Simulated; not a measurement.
# O6WEu2Ni, a composed functional +U: a self-consistent calculation at fixed positions

Program: an electronic-structure code (development build), plane waves with its own PAW datasets. The cell is a known structure type with other elements put in, at an estimated volume. It was generated, and needn't be a real material.

## Input

Lengths are in Å, energies in eV and positions fractional. Keys for the starting density, mixing and convergence are left out.

```yaml
crystal:
  lattice:
    - [0.0, 5.592713, 0.0]
    - [5.592713, 0.0, 0.0]
    - [2.796356, 2.796356, -3.981906]
  symmetry: { detect: false, time_reversal: true }
  atoms:
    - { symbol: O, position: [0.227, 0.289, 0.0] }
    - { symbol: O, position: [0.289, 0.773, 0.0] }
    - { symbol: O, position: [0.773, 0.711, 0.0] }
    - { symbol: O, position: [0.711, 0.227, 0.0] }
    - { symbol: O, position: [0.255, 0.255, 0.49] }
    - { symbol: O, position: [0.745, 0.745, 0.51] }
    - { symbol: W, position: [0.5, 0.5, 0.0] }
    - { symbol: Eu, position: [0.75, 0.25, 0.5] }
    - { symbol: Eu, position: [0.25, 0.75, 0.5] }
    - { symbol: Ni, position: [0.0, 0.0, 0.0] }
kpoints:
  mp_grid: { grid: [4, 4, 5], shift: [0.0, 0.0, 0.0] }
magnetization:
  spin_polarized: false
scf:
  occupations: { method: fermi_dirac }
hamiltonian:
  pseudopotentials: { kind: paw }
  xc: { exchange: slater, correlation: lda }
  hubbard:
    projectors: all-electron-ortho-atomic
    sites:
      - { species: Eu, l: f, u: 7.65, j: 0.6 }
      - { species: Ni, l: d, u: 3.79, j: 0.96 }
      - { species: W, l: d, u: 1.71, j: 0.8 }
basis:
  ecutwfc: 420
```

## Result

- Free energy: -36354.9254 eV per cell, -3635.4925 eV per atom (its zero depends on the PAW datasets)
- Energy extrapolated to zero smearing: -36354.7233 eV per cell
- Valence electrons: 102
- k-points at the start of the run: 42
- Spin: not polarised

Electrons near each atom are the smooth valence density's integral over a sphere (radii in Å: O 0.95, W 1.40, Eu 1.40, Ni 1.38). The spheres may overlap, only waves up to 11 Å⁻¹ are summed, and the values aren't ionic charges.

| Atom | Electrons |
|---|---|
| O 1 | 5.70 |
| O 2 | 5.70 |
| O 3 | 5.70 |
| O 4 | 5.71 |
| O 5 | 5.69 |
| O 6 | 5.69 |
| W 7 | 13.55 |
| Eu 8 | 14.55 |
| Eu 9 | 14.54 |
| Ni 10 | 17.98 |

Eigenvalues of the Hubbard occupation matrices (for one spin):

- W 7 5d: 0.38 0.39 0.39 0.40 0.43
- Eu 8 4f: 0.01 0.01 0.01 0.21 1.00 1.00 1.00
- Eu 9 4f: 0.01 0.01 0.01 0.21 1.00 1.00 1.00
- Ni 10 3d: 0.73 0.74 0.95 0.95 0.96

Long-wave Fourier components of the smooth valence density, as its integral over the cell times exp(-iG·r), in electrons:

| h k l | d, Å | Re | Im |
|---|---|---|---|
| 0 1 0 | 4.577 | 4.26 | 0.00 |
| 1 0 0 | 4.577 | 4.25 | 0.00 |
| 0 1 1 | 4.577 | 4.26 | 0.00 |
| 1 0 1 | 4.577 | 4.26 | 0.00 |
| 0 0 1 | 3.982 | 11.2 | 0.00 |
| 1 -1 0 | 3.955 | 10.4 | 0.00 |
| 1 1 1 | 3.955 | 10.4 | 0.00 |
| 1 1 0 | 2.806 | 28.7 | 0.00 |
| 1 -1 1 | 2.806 | 28.7 | 0.00 |
| 1 -1 -1 | 2.806 | 28.7 | 0.00 |
| 1 1 2 | 2.806 | 28.7 | 0.00 |
| 0 2 1 | 2.796 | 30.6 | 0.00 |
| 2 0 1 | 2.796 | 30.6 | 0.01 |
| 0 1 -1 | 2.398 | 6.65 | 0.00 |

This state isn't known to be the ground state.
